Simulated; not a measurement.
# Zr2Ir4, PBE: a self-consistent calculation at fixed positions

Program: an electronic-structure code (development build), plane waves with its own PAW datasets. The cell is strained, with displaced atoms. It was generated, and needn't be a real material.

## Input

Lengths are in Å, energies in eV and positions fractional. Keys for the starting density, mixing and convergence are left out.

```yaml
crystal:
  lattice:
    - [-0.01694, 3.68605, 3.70033]
    - [3.669497, -0.003359, 3.686749]
    - [3.657257, 3.660228, 0.008882]
  atoms:
    - { symbol: Zr, position: [0.026496, 0.022709, 0.964014] }
    - { symbol: Zr, position: [0.226249, 0.239912, 0.280143] }
    - { symbol: Ir, position: [0.598343, 0.607714, 0.633083] }
    - { symbol: Ir, position: [0.157306, 0.599527, 0.616155] }
    - { symbol: Ir, position: [0.625393, 0.605821, 0.141806] }
    - { symbol: Ir, position: [0.650455, 0.10514, 0.632405] }
kpoints:
  mp_grid: { grid: [4, 4, 4], shift: [0.5, 0.0, 0.5] }
magnetization:
  spin_polarized: false
scf:
  occupations: { method: fermi_dirac }
  lower_state_search: "off"
hamiltonian:
  pseudopotentials: { kind: paw }
  xc: pbe
basis:
  ecutwfc: 420
```

## Result

- Free energy: -56112.0940 eV per cell, -9352.0157 eV per atom (its zero depends on the PAW datasets)
- Energy extrapolated to zero smearing: -56112.0028 eV per cell
- Valence electrons: 92
- k-points at the start of the run: 32
- Spin: not polarised

Electrons near each atom are the smooth valence density's integral over a sphere (radii in Å: Zr 1.40, Ir 1.40). The spheres may overlap, only waves up to 11 Å⁻¹ are summed, and the values aren't ionic charges.

| Atom | Electrons |
|---|---|
| Zr 1 | 10.07 |
| Zr 2 | 10.07 |
| Ir 3 | 16.43 |
| Ir 4 | 16.43 |
| Ir 5 | 16.35 |
| Ir 6 | 16.34 |

Long-wave Fourier components of the smooth valence density, as its integral over the cell times exp(-iG·r), in electrons:

| h k l | d, Å | Re | Im |
|---|---|---|---|
| 1 0 0 | 4.269 | -10.8 | 6.85 |
| 0 1 0 | 4.248 | -11.8 | 6.30 |
| 1 1 1 | 4.243 | -13.0 | -8.38 |
| 0 0 1 | 4.229 | -12.4 | 11.4 |
| 1 1 0 | 3.689 | 5.37 | -3.29 |
| 1 0 1 | 3.675 | 1.96 | 0.88 |
| 0 1 1 | 3.672 | 2.15 | 1.81 |
| 2 1 1 | 2.611 | 10.1 | -4.02 |
| 1 -1 0 | 2.608 | 10.5 | 5.26 |
| 1 0 -1 | 2.604 | 9.08 | 1.94 |
| 1 2 1 | 2.601 | 9.80 | -1.26 |
| 0 1 -1 | 2.596 | 9.30 | -1.70 |
| 1 1 2 | 2.587 | 9.51 | -1.30 |
| 2 1 0 | 2.229 | 8.79 | 13.3 |

This state isn't known to be the ground state.
